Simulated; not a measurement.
# Al2K2O4, PBE: a self-consistent calculation at fixed positions

Program: an electronic-structure code (development build), plane waves with its own PAW datasets. The cell is strained, with displaced atoms. It was generated, and needn't be a real material.

## Input

Lengths are in Å, energies in eV and positions fractional. Keys for the starting density, mixing and convergence are left out.

```yaml
crystal:
  lattice:
    - [-0.201122, 3.993414, 3.926856]
    - [3.738345, -0.119349, 3.845083]
    - [3.725714, 3.89901, -0.106718]
  atoms:
    - { symbol: Al, position: [0.098842, 0.104432, 0.145143] }
    - { symbol: Al, position: [0.855809, 0.874859, 0.866303] }
    - { symbol: K, position: [0.425988, 0.367631, 0.324296] }
    - { symbol: K, position: [0.658568, 0.594941, 0.619858] }
    - { symbol: O, position: [0.019615, 0.015647, 0.982253] }
    - { symbol: O, position: [0.476001, 0.042277, 0.977026] }
    - { symbol: O, position: [0.011508, 0.983912, 0.48058] }
    - { symbol: O, position: [0.994525, 0.525199, 0.997479] }
kpoints:
  mp_grid: { grid: [4, 4, 4], shift: [0.0, 0.5, 0.0] }
magnetization:
  spin_polarized: false
scf:
  occupations: { method: fermi_dirac }
  lower_state_search: "off"
hamiltonian:
  pseudopotentials: { kind: paw }
  xc: pbe
basis:
  ecutwfc: 420
```

## Result

- Free energy: -6427.3447 eV per cell, -803.4181 eV per atom (its zero depends on the PAW datasets)
- Energy extrapolated to zero smearing: -6427.3447 eV per cell
- Valence electrons: 48
- k-points at the start of the run: 32
- Spin: not polarised

Electrons near each atom are the smooth valence density's integral over a sphere (radii in Å: Al 1.40, K 1.40, O 0.95). The spheres may overlap, only waves up to 11 Å⁻¹ are summed, and the values aren't ionic charges.

| Atom | Electrons |
|---|---|
| Al 1 | 6.47 |
| Al 2 | 4.76 |
| K 3 | 7.83 |
| K 4 | 7.82 |
| O 5 | 5.95 |
| O 6 | 5.78 |
| O 7 | 5.94 |
| O 8 | 5.83 |

Long-wave Fourier components of the smooth valence density, as the integral over the cell of the density times exp(-iG·r), in electrons:

| h k l | d, Å | Re | Im |
|---|---|---|---|
| 1 0 0 | 4.678 | 3.49 | 1.18 |
| 0 1 0 | 4.545 | 2.90 | -1.62 |
| 0 0 1 | 4.529 | 4.95 | -0.63 |
| 1 1 1 | 4.364 | -3.24 | -1.06 |
| 1 0 1 | 4.001 | -0.94 | -1.53 |
| 1 1 0 | 3.936 | 1.67 | 0.06 |
| 0 1 1 | 3.825 | -0.71 | -1.24 |
| 1 -1 0 | 2.844 | 10.0 | -7.13 |
| 0 1 -1 | 2.818 | 9.45 | -2.21 |
| 1 0 -1 | 2.812 | 8.96 | -3.90 |
| 2 1 1 | 2.794 | -9.85 | 1.68 |
| 1 1 2 | 2.692 | -9.19 | -1.06 |
| 1 2 1 | 2.679 | -9.32 | -3.61 |
| 2 0 1 | 2.443 | 12.8 | -0.56 |

This state isn't known to be the ground state.
